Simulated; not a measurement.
# Lu2B6Re2, r2SCAN: a self-consistent calculation at fixed positions

Program: an electronic-structure code (development build), plane waves with its own PAW datasets. The cell is a known structure type with other elements put in, then strained and with its atoms displaced. It was generated, and needn't be a real material.

## Input

Lengths are in Å, energies in eV and positions fractional. Keys for the starting density, mixing and convergence are left out.

```yaml
crystal:
  lattice:
    - [4.975371, 0.099397, 0.010899]
    - [-2.401605, 4.305702, -0.037528]
    - [0.010925, -0.037129, 5.049897]
  atoms:
    - { symbol: Lu, position: [0.33477, 0.643569, 0.243663] }
    - { symbol: Lu, position: [0.684079, 0.312516, 0.750851] }
    - { symbol: B, position: [0.778506, 0.567408, 0.251903] }
    - { symbol: B, position: [0.2638, 0.794846, 0.724132] }
    - { symbol: B, position: [0.464477, 0.217255, 0.235098] }
    - { symbol: B, position: [0.233356, 0.463284, 0.763975] }
    - { symbol: B, position: [0.777368, 0.257786, 0.247264] }
    - { symbol: B, position: [0.543119, 0.777913, 0.754946] }
    - { symbol: Re, position: [0.971191, 0.01226, 0.000404] }
    - { symbol: Re, position: [0.034725, 0.023927, 0.545423] }
kpoints:
  mp_grid: { grid: [4, 4, 4], shift: [0.5, 0.0, 0.0] }
magnetization:
  spin_polarized: false
scf:
  occupations: { method: fermi_dirac }
  lower_state_search: "off"
hamiltonian:
  pseudopotentials: { kind: paw }
  xc: r2scan
basis:
  ecutwfc: 500
```

## Result

- Free energy: -52189.7545 eV per cell, -5218.9754 eV per atom (its zero depends on the PAW datasets)
- Energy extrapolated to zero smearing: -52189.7028 eV per cell
- Valence electrons: 98
- k-points at the start of the run: 32
- Spin: not polarised

Electrons near each atom are the smooth valence density's integral over a sphere (radii in Å: Lu 1.40, B 1.15, Re 1.40). The spheres may overlap, only waves up to 11 Å⁻¹ are summed, and the values aren't ionic charges.

| Atom | Electrons |
|---|---|
| Lu 1 | 23.20 |
| Lu 2 | 23.26 |
| B 3 | 3.44 |
| B 4 | 3.75 |
| B 5 | 3.45 |
| B 6 | 3.59 |
| B 7 | 3.74 |
| B 8 | 3.74 |
| Re 9 | 14.13 |
| Re 10 | 14.13 |

Long-wave Fourier components of the smooth valence density, as its integral over the cell times exp(-iG·r), in electrons:

| h k l | d, Å | Re | Im |
|---|---|---|---|
| 0 0 1 | 5.049 | 1.59 | 3.35 |
| 1 0 0 | 4.394 | -0.22 | 0.75 |
| 0 1 0 | 4.353 | -1.21 | -5.08 |
| 1 -1 0 | 4.245 | -3.05 | 6.27 |
| 0 1 -1 | 3.321 | -26.3 | -6.70 |
| 1 0 -1 | 3.320 | 25.9 | -0.68 |
| 1 0 1 | 3.309 | -26.2 | 7.04 |
| 0 1 1 | 3.273 | 25.7 | 7.92 |
| 1 -1 1 | 3.268 | 24.2 | 0.19 |
| 1 -1 -1 | 3.232 | -24.0 | 7.09 |
| 1 1 0 | 2.551 | 44.0 | 0.16 |
| 0 0 2 | 2.525 | -25.0 | -5.09 |
| 2 -1 0 | 2.486 | 42.4 | -6.68 |
| 1 -2 0 | 2.464 | 41.3 | -7.62 |

This state isn't known to be the ground state.
